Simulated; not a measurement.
# Ba4GeGa2N2, a composed functional: a self-consistent calculation at fixed positions

Program: an electronic-structure code (development build), plane waves with its own PAW datasets. The cell is a crystal's, with a point defect. It was generated, and needn't be a real material.

## Input

Lengths are in Å, energies in eV and positions fractional. Keys for the starting density, mixing and convergence are left out.

```yaml
crystal:
  lattice:
    - [7.442437, -0.030569, -0.016254]
    - [-0.017754, 4.293092, -0.031875]
    - [-3.112495, -0.054026, 8.905979]
  atoms:
    - { symbol: Ba, position: [0.804395, 0.236152, 0.050238] }
    - { symbol: Ba, position: [0.225524, 0.730445, 0.95998] }
    - { symbol: Ba, position: [0.811435, 0.213465, 0.619468] }
    - { symbol: Ba, position: [0.186059, 0.738414, 0.393336] }
    - { symbol: Ge, position: [0.317441, 0.241252, 0.700391] }
    - { symbol: Ga, position: [0.45457, 0.233272, 0.245129] }
    - { symbol: Ga, position: [0.52287, 0.762389, 0.737768] }
    - { symbol: "N", position: [0.19964, 0.260806, 0.175408] }
    - { symbol: "N", position: [0.814661, 0.784946, 0.839892] }
kpoints:
  mp_grid: { grid: [3, 4, 2], shift: [0.0, 0.5, 0.5] }
magnetization:
  spin_polarized: false
scf:
  occupations: { method: fermi_dirac }
  lower_state_search: "off"
hamiltonian:
  pseudopotentials: { kind: paw }
  xc: { exchange: { rpbe: 0.41, b88: 0.59 }, correlation: pbe }
total_charge: 2
basis:
  ecutwfc: 420
```

## Result

- Free energy: -36544.8991 eV per cell, -4060.5443 eV per atom (its zero depends on the PAW datasets)
- Energy extrapolated to zero smearing: -36544.8721 eV per cell
- Valence electrons: 88
- k-points at the start of the run: 12
- Spin: not polarised

Electrons near each atom are the smooth valence density's integral over a sphere (radii in Å: Ba 1.40, Ge 1.40, Ga 1.40, N 1.02). The spheres may overlap, only waves up to 11 Å⁻¹ are summed, and the values aren't ionic charges.

| Atom | Electrons |
|---|---|
| Ba 1 | 7.32 |
| Ba 2 | 7.30 |
| Ba 3 | 7.31 |
| Ba 4 | 7.30 |
| Ge 5 | 12.78 |
| Ga 6 | 12.26 |
| Ga 7 | 12.01 |
| N 8 | 4.72 |
| N 9 | 4.56 |

Long-wave Fourier components of the smooth valence density, as its integral over the cell times exp(-iG·r), in electrons:

| h k l | d, Å | Re | Im |
|---|---|---|---|
| 0 0 1 | 8.898 | 3.72 | 12.6 |
| 1 0 0 | 7.020 | -15.5 | -14.1 |
| 1 0 -1 | 6.698 | 9.90 | 9.07 |
| 1 0 1 | 4.792 | -2.69 | -1.56 |
| 1 0 -2 | 4.493 | 23.0 | 4.58 |
| 0 0 2 | 4.449 | -23.9 | -9.46 |
| 0 1 0 | 4.293 | 3.92 | -11.8 |
| 0 1 -1 | 3.889 | 12.8 | 0.39 |
| 0 1 1 | 3.844 | -14.0 | 4.43 |
| 2 0 -1 | 3.713 | 3.54 | 5.53 |
| 1 -1 0 | 3.683 | 2.31 | -1.11 |
| 1 1 0 | 3.642 | -5.39 | 6.31 |
| 1 -1 -1 | 3.616 | 13.6 | -6.74 |
| 1 1 -1 | 3.613 | -11.7 | 6.63 |

This state isn't known to be the ground state.
